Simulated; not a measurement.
# LaRu2Si2, r2SCAN: a self-consistent calculation at fixed positions

Program: an electronic-structure code (development build), plane waves with its own PAW datasets. The cell is a known structure type with other elements put in, at an estimated volume. It was generated, and needn't be a real material.

## Input

Lengths are in Å, energies in eV and positions fractional. Keys for the starting density, mixing and convergence are left out.

```yaml
crystal:
  lattice:
    - [0.0, 4.277336, 0.0]
    - [4.277336, 0.0, 0.0]
    - [2.138668, 2.138668, -4.908124]
  atoms:
    - { symbol: La, position: [0.0, 0.0, 0.0] }
    - { symbol: Ru, position: [0.75, 0.25, 0.5] }
    - { symbol: Ru, position: [0.25, 0.75, 0.5] }
    - { symbol: Si, position: [0.375, 0.375, 0.25] }
    - { symbol: Si, position: [0.625, 0.625, 0.75] }
kpoints:
  mp_grid: { grid: [5, 5, 4], shift: [0.0, 0.0, 0.5] }
magnetization:
  spin_polarized: false
scf:
  occupations: { method: fermi_dirac }
  lower_state_search: "off"
hamiltonian:
  pseudopotentials: { kind: paw }
  xc: r2scan
basis:
  ecutwfc: 500
```

## Result

- Free energy: -19328.6348 eV per cell, -3865.7270 eV per atom (its zero depends on the PAW datasets)
- Energy extrapolated to zero smearing: -19328.5866 eV per cell
- Valence electrons: 51
- k-points at the start of the run: 30
- Spin: not polarised

Electrons near each atom are the smooth valence density's integral over a sphere (radii in Å: La 1.40, Ru 1.40, Si 1.40). The spheres may overlap, only waves up to 11 Å⁻¹ are summed, and the values aren't ionic charges.

| Atom | Electrons |
|---|---|
| La 1 | 8.21 |
| Ru 2 | 15.30 |
| Ru 3 | 15.30 |
| Si 4 | 3.76 |
| Si 5 | 3.76 |

Long-wave Fourier components of the smooth valence density, as its integral over the cell times exp(-iG·r), in electrons:

| h k l | d, Å | Re | Im |
|---|---|---|---|
| 0 0 1 | 4.908 | -19.2 | 0.00 |
| 0 1 0 | 3.921 | 3.11 | 0.00 |
| 0 1 1 | 3.921 | 3.12 | 0.00 |
| 1 0 0 | 3.921 | 3.11 | 0.00 |
| 1 0 1 | 3.921 | 3.12 | 0.00 |
| 1 1 1 | 3.025 | -13.3 | 0.00 |
| 1 -1 0 | 3.025 | -13.3 | 0.00 |
| 0 1 2 | 2.599 | 3.92 | 0.00 |
| 0 1 -1 | 2.599 | 3.92 | 0.00 |
| 1 0 2 | 2.599 | 3.92 | 0.00 |
| 1 0 -1 | 2.599 | 3.92 | 0.00 |
| 1 1 0 | 2.575 | 19.4 | 0.00 |
| 1 1 2 | 2.575 | 19.4 | 0.00 |
| 1 -1 1 | 2.575 | 19.4 | 0.00 |

This state isn't known to be the ground state.
